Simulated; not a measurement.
# Ge8P2Ag6, PBE: a self-consistent calculation at fixed positions

Program: an electronic-structure code (development build), plane waves with its own PAW datasets. The cell is a known structure type with other elements put in, at an estimated volume. It was generated, and needn't be a real material.

## Input

Lengths are in Å, energies in eV and positions fractional. Keys for the starting density, mixing and convergence are left out.

```yaml
crystal:
  lattice:
    - [7.167173, 0.0, 0.0]
    - [0.0, 6.208008, 0.0]
    - [0.0, 0.0, 5.946078]
  atoms:
    - { symbol: Ge, position: [0.5, 0.35974, 0.13075] }
    - { symbol: Ge, position: [0.0, 0.64026, 0.63075] }
    - { symbol: Ge, position: [0.2565, 0.13423, 0.63259] }
    - { symbol: Ge, position: [0.2435, 0.86577, 0.13259] }
    - { symbol: Ge, position: [0.7435, 0.13423, 0.63259] }
    - { symbol: Ge, position: [0.7565, 0.86577, 0.13259] }
    - { symbol: P, position: [0.5, 0.67035, 0.9906] }
    - { symbol: P, position: [0.0, 0.32965, 0.4906] }
    - { symbol: Ag, position: [0.5, 0.35189, 0.49937] }
    - { symbol: Ag, position: [0.0, 0.64811, 0.99937] }
    - { symbol: Ge, position: [0.5, 0.68123, 0.65521] }
    - { symbol: Ge, position: [0.0, 0.31877, 0.15521] }
    - { symbol: Ag, position: [0.2536, 0.17207, 0.9864] }
    - { symbol: Ag, position: [0.2464, 0.82793, 0.4864] }
    - { symbol: Ag, position: [0.7464, 0.17207, 0.9864] }
    - { symbol: Ag, position: [0.7536, 0.82793, 0.4864] }
kpoints:
  mp_grid: { grid: [3, 3, 3], shift: [0.0, 0.5, 0.0] }
magnetization:
  spin_polarized: false
scf:
  occupations: { method: gaussian, width: 0.0115 }
  lower_state_search: "off"
hamiltonian:
  pseudopotentials: { kind: paw }
  xc: pbe
basis:
  ecutwfc: 420
```

## Result

- Free energy: -81390.0279 eV per cell, -5086.8767 eV per atom (its zero depends on the PAW datasets)
- Energy extrapolated to zero smearing: -81390.0276 eV per cell
- Valence electrons: 236
- k-points at the start of the run: 8
- Spin: not polarised

Electrons near each atom are the smooth valence density's integral over a sphere (radii in Å: Ge 1.40, P 1.39, Ag 1.40). The spheres may overlap, only waves up to 11 Å⁻¹ are summed, and the values aren't ionic charges.

| Atom | Electrons |
|---|---|
| Ge 1 | 13.91 |
| Ge 2 | 13.91 |
| Ge 3 | 14.04 |
| Ge 4 | 14.04 |
| Ge 5 | 14.04 |
| Ge 6 | 14.04 |
| P 7 | 5.37 |
| P 8 | 5.37 |
| Ag 9 | 18.71 |
| Ag 10 | 18.71 |
| Ge 11 | 13.97 |
| Ge 12 | 13.97 |
| Ag 13 | 19.05 |
| Ag 14 | 19.05 |
| Ag 15 | 19.05 |
| Ag 16 | 19.05 |

Long-wave Fourier components of the smooth valence density, as its integral over the cell times exp(-iG·r), in electrons:

| h k l | d, Å | Re | Im |
|---|---|---|---|
| 0 1 0 | 6.208 | 14.8 | 0.00 |
| 1 1 0 | 4.692 | 0.00 | 19.1 |
| 1 -1 0 | 4.692 | 0.00 | -19.1 |
| 1 0 1 | 4.576 | 22.0 | -4.00 |
| 1 0 -1 | 4.576 | 22.0 | 4.00 |
| 0 1 1 | 4.294 | -0.68 | -24.6 |
| 0 1 -1 | 4.294 | 0.68 | -24.6 |
| 1 1 1 | 3.684 | -10.2 | -3.37 |
| 1 1 -1 | 3.684 | -10.2 | 3.37 |
| 1 -1 1 | 3.684 | -10.2 | -3.37 |
| 1 -1 -1 | 3.684 | -10.2 | 3.37 |
| 2 0 0 | 3.584 | -23.0 | 0.00 |
| 0 2 0 | 3.104 | -59.2 | 0.00 |
| 2 1 0 | 3.104 | -88.4 | 0.00 |

This state isn't known to be the ground state.
